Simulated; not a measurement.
# Ag2Sn2Lu2, HSE06: a self-consistent calculation at fixed positions

Program: an electronic-structure code (development build), plane waves with its own PAW datasets. The cell is a known structure type with other elements put in, then strained and with its atoms displaced. It was generated, and needn't be a real material.

## Input

Lengths are in Å, energies in eV and positions fractional. Keys for the starting density, mixing and convergence are left out.

```yaml
crystal:
  lattice:
    - [4.726266, 0.014405, 0.007276]
    - [-2.350658, 4.084657, -0.001077]
    - [0.011411, 0.004637, 7.408066]
  atoms:
    - { symbol: Ag, position: [0.765275, 0.448025, 0.298596] }
    - { symbol: Ag, position: [0.308806, 0.67975, 0.799957] }
    - { symbol: Sn, position: [0.593815, 0.240607, 0.719941] }
    - { symbol: Sn, position: [0.25958, 0.661356, 0.200543] }
    - { symbol: Lu, position: [0.927057, 0.901272, 0.032835] }
    - { symbol: Lu, position: [0.959457, 0.941933, 0.539697] }
kpoints:
  mp_grid: { grid: [3, 3, 1], shift: [0, 0, 0] }
magnetization:
  spin_polarized: false
scf:
  occupations: { method: gaussian, width: 0.0124 }
hamiltonian:
  pseudopotentials: { kind: paw }
  xc: hse06
basis:
  ecutwfc: 420
```

## Result

The hybrid ran on the mesh above. Its free energy and density were then corrected to a 5×5×3 mesh, by adding the change that a PBE run showed between the two meshes.

- Free energy: -56707.9548 eV per cell, -9451.3258 eV per atom (its zero depends on the PAW datasets)
- Valence electrons: 116
- k-points at the start of the run: 5
- Spin: not polarised

Electrons near each atom are the smooth valence density's integral over a sphere (radii in Å: Ag 1.40, Sn 1.40, Lu 1.40). The spheres may overlap, only waves up to 11 Å⁻¹ are summed, and the values aren't ionic charges.

| Atom | Electrons |
|---|---|
| Ag 1 | 18.55 |
| Ag 2 | 18.32 |
| Sn 3 | 12.51 |
| Sn 4 | 12.79 |
| Lu 5 | 22.88 |
| Lu 6 | 22.78 |

Long-wave Fourier components of the smooth valence density, as the integral over the cell of the density times exp(-iG·r), in electrons:

| h k l | d, Å | Re | Im |
|---|---|---|---|
| 0 0 1 | 7.408 | 1.88 | 1.30 |
| 1 0 0 | 4.104 | 23.9 | 10.2 |
| 0 1 0 | 4.092 | 9.17 | 26.0 |
| 1 -1 0 | 4.082 | 8.20 | -10.5 |
| 0 0 2 | 3.704 | -6.06 | -9.31 |
| 1 0 1 | 3.595 | 10.7 | -20.9 |
| 1 0 -1 | 3.585 | -14.2 | 3.67 |
| 0 1 1 | 3.584 | -0.47 | 27.2 |
| 0 1 -1 | 3.580 | -2.44 | 0.25 |
| 1 -1 1 | 3.578 | -12.2 | 7.93 |
| 1 -1 -1 | 3.572 | 7.11 | 10.4 |
| 1 0 2 | 2.754 | 37.5 | -0.93 |
| 0 1 2 | 2.748 | 44.7 | -9.82 |
| 1 -1 2 | 2.746 | 48.0 | -16.4 |

This state isn't known to be the ground state.
